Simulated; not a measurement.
# Ce4Pt4Si8B, PBE: a self-consistent calculation at fixed positions

Program: an electronic-structure code (development build), plane waves with its own PAW datasets. The cell is a crystal's, with a point defect. It was generated, and needn't be a real material.

## Input

Lengths are in Å, energies in eV and positions fractional. Keys for the starting density, mixing and convergence are left out.

```yaml
crystal:
  lattice:
    - [4.358532, -0.004606, -0.027691]
    - [2.188245, -8.403808, 0.028507]
    - [0.054737, 0.042946, -8.517717]
  atoms:
    - { symbol: Ce, position: [0.107605, 0.787621, 0.374367] }
    - { symbol: Ce, position: [0.101548, 0.784753, 0.873294] }
    - { symbol: Ce, position: [0.889381, 0.209515, 0.122981] }
    - { symbol: Ce, position: [0.890123, 0.215783, 0.625607] }
    - { symbol: Pt, position: [0.313482, 0.370388, 0.377756] }
    - { symbol: Pt, position: [0.322969, 0.366817, 0.877025] }
    - { symbol: Pt, position: [0.675558, 0.627423, 0.122587] }
    - { symbol: Pt, position: [0.686505, 0.631736, 0.624964] }
    - { symbol: Si, position: [0.750277, 0.503018, 0.378044] }
    - { symbol: Si, position: [0.748775, 0.49854, 0.874672] }
    - { symbol: Si, position: [0.256074, 0.497931, 0.120557] }
    - { symbol: Si, position: [0.254062, 0.495898, 0.6244] }
    - { symbol: Si, position: [0.447153, 0.087039, 0.379488] }
    - { symbol: Si, position: [0.461046, 0.085321, 0.873661] }
    - { symbol: Si, position: [0.5433, 0.916568, 0.125492] }
    - { symbol: Si, position: [0.542062, 0.915964, 0.624427] }
    - { symbol: B, position: [0.994468, 0.534254, 0.977626] }
kpoints:
  mp_grid: { grid: [4, 2, 2], shift: [0.0, 0.5, 0.0] }
magnetization:
  spin_polarized: false
scf:
  occupations: { method: fermi_dirac }
  lower_state_search: "off"
hamiltonian:
  pseudopotentials: { kind: paw }
  xc: pbe
basis:
  ecutwfc: 420
```

## Result

- Free energy: -81644.6528 eV per cell, -4802.6266 eV per atom (its zero depends on the PAW datasets)
- Energy extrapolated to zero smearing: -81644.2251 eV per cell
- Valence electrons: 155
- k-points at the start of the run: 8
- Spin: not polarised

Electrons near each atom are the smooth valence density's integral over a sphere (radii in Å: Ce 1.40, Pt 1.40, Si 1.40, B 1.15). The spheres may overlap, only waves up to 11 Å⁻¹ are summed, and the values aren't ionic charges.

| Atom | Electrons |
|---|---|
| Ce 1 | 9.29 |
| Ce 2 | 9.35 |
| Ce 3 | 9.30 |
| Ce 4 | 9.31 |
| Pt 5 | 17.39 |
| Pt 6 | 17.65 |
| Pt 7 | 17.68 |
| Pt 8 | 17.39 |
| Si 9 | 3.82 |
| Si 10 | 4.80 |
| Si 11 | 4.51 |
| Si 12 | 3.83 |
| Si 13 | 3.41 |
| Si 14 | 3.43 |
| Si 15 | 3.36 |
| Si 16 | 3.41 |
| B 17 | 4.74 |

Long-wave Fourier components of the smooth valence density, as its integral over the cell times exp(-iG·r), in electrons:

| h k l | d, Å | Re | Im |
|---|---|---|---|
| 0 0 1 | 8.517 | 2.80 | 0.99 |
| 0 1 0 | 8.401 | -40.7 | 0.19 |
| 0 1 -1 | 6.011 | -2.42 | 0.76 |
| 0 1 1 | 5.951 | -2.50 | -0.19 |
| 0 0 2 | 4.258 | 3.59 | 0.64 |
| 1 1 0 | 4.221 | -8.75 | 0.72 |
| 1 0 0 | 4.216 | -6.85 | 0.36 |
| 0 2 0 | 4.201 | -14.7 | -1.10 |
| 0 1 -2 | 3.814 | -19.6 | 0.27 |
| 1 0 1 | 3.801 | 0.13 | 0.95 |
| 1 1 1 | 3.797 | -1.21 | -0.59 |
| 0 1 2 | 3.783 | 13.9 | -0.67 |
| 0 2 -1 | 3.783 | 1.92 | -0.63 |
| 1 1 -1 | 3.767 | -0.17 | 1.54 |

This state isn't known to be the ground state.
